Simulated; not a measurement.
# PdPt6Cu, a composed functional: a self-consistent calculation at fixed positions

Program: an electronic-structure code (development build), plane waves with its own PAW datasets. The cell is a crystal's, with a point defect. It was generated, and needn't be a real material.

## Input

Lengths are in Å, energies in eV and positions fractional. Keys for the starting density, mixing and convergence are left out.

```yaml
crystal:
  lattice:
    - [0.003798, 3.773554, 3.78586]
    - [3.782618, 0.003361, 3.786297]
    - [3.780238, 3.771612, 0.005741]
  atoms:
    - { symbol: Pd, position: [0.480777, 0.508371, 0.513034] }
    - { symbol: Pt, position: [0.537591, 0.977573, 0.980189] }
    - { symbol: Pt, position: [0.481818, 0.00365, 0.528481] }
    - { symbol: Pt, position: [0.015782, 0.487403, 0.506176] }
    - { symbol: Pt, position: [0.994771, 0.509942, 0.984473] }
    - { symbol: Pt, position: [0.527997, 0.493593, 0.972816] }
    - { symbol: Pt, position: [0.977981, 0.998291, 0.495035] }
    - { symbol: Cu, position: [0.998796, 0.012126, 0.993469] }
kpoints:
  mp_grid: { grid: [4, 4, 4], shift: [0.5, 0.0, 0.0] }
magnetization:
  spin_polarized: false
scf:
  occupations: { method: fermi_dirac }
  lower_state_search: "off"
hamiltonian:
  pseudopotentials: { kind: paw }
  xc: { exchange: { b88: 0.35, rpbe: 0.65 }, correlation: pbe }
basis:
  ecutwfc: 420
```

## Result

- Free energy: -88889.7521 eV per cell, -11111.2190 eV per atom (its zero depends on the PAW datasets)
- Energy extrapolated to zero smearing: -88889.6135 eV per cell
- Valence electrons: 145
- k-points at the start of the run: 32
- Spin: not polarised

Electrons near each atom are the smooth valence density's integral over a sphere (radii in Å: Pd 1.40, Pt 1.40, Cu 1.40). The spheres may overlap, only waves up to 11 Å⁻¹ are summed, and the values aren't ionic charges.

| Atom | Electrons |
|---|---|
| Pd 1 | 17.83 |
| Pt 2 | 17.45 |
| Pt 3 | 17.41 |
| Pt 4 | 17.40 |
| Pt 5 | 17.42 |
| Pt 6 | 17.39 |
| Pt 7 | 17.40 |
| Cu 8 | 19.00 |

Long-wave Fourier components of the smooth valence density, as its integral over the cell times exp(-iG·r), in electrons:

| h k l | d, Å | Re | Im |
|---|---|---|---|
| 1 1 1 | 4.367 | 2.29 | -5.67 |
| 0 1 0 | 4.362 | 2.03 | 0.49 |
| 1 0 0 | 4.361 | 2.71 | 3.51 |
| 0 0 1 | 4.358 | 2.01 | 9.92 |
| 1 1 0 | 3.783 | 3.41 | 0.69 |
| 0 1 1 | 3.780 | 3.59 | 0.43 |
| 1 0 1 | 3.771 | 3.85 | 3.25 |
| 1 2 1 | 2.676 | 5.21 | -7.54 |
| 2 1 1 | 2.673 | 5.25 | -5.56 |
| 1 0 -1 | 2.672 | 5.62 | 10.1 |
| 1 1 2 | 2.670 | 5.20 | 3.58 |
| 1 -1 0 | 2.669 | 5.46 | 5.16 |
| 0 1 -1 | 2.669 | 5.19 | 1.47 |
| 2 2 1 | 2.282 | 4.00 | -4.70 |

This state isn't known to be the ground state.
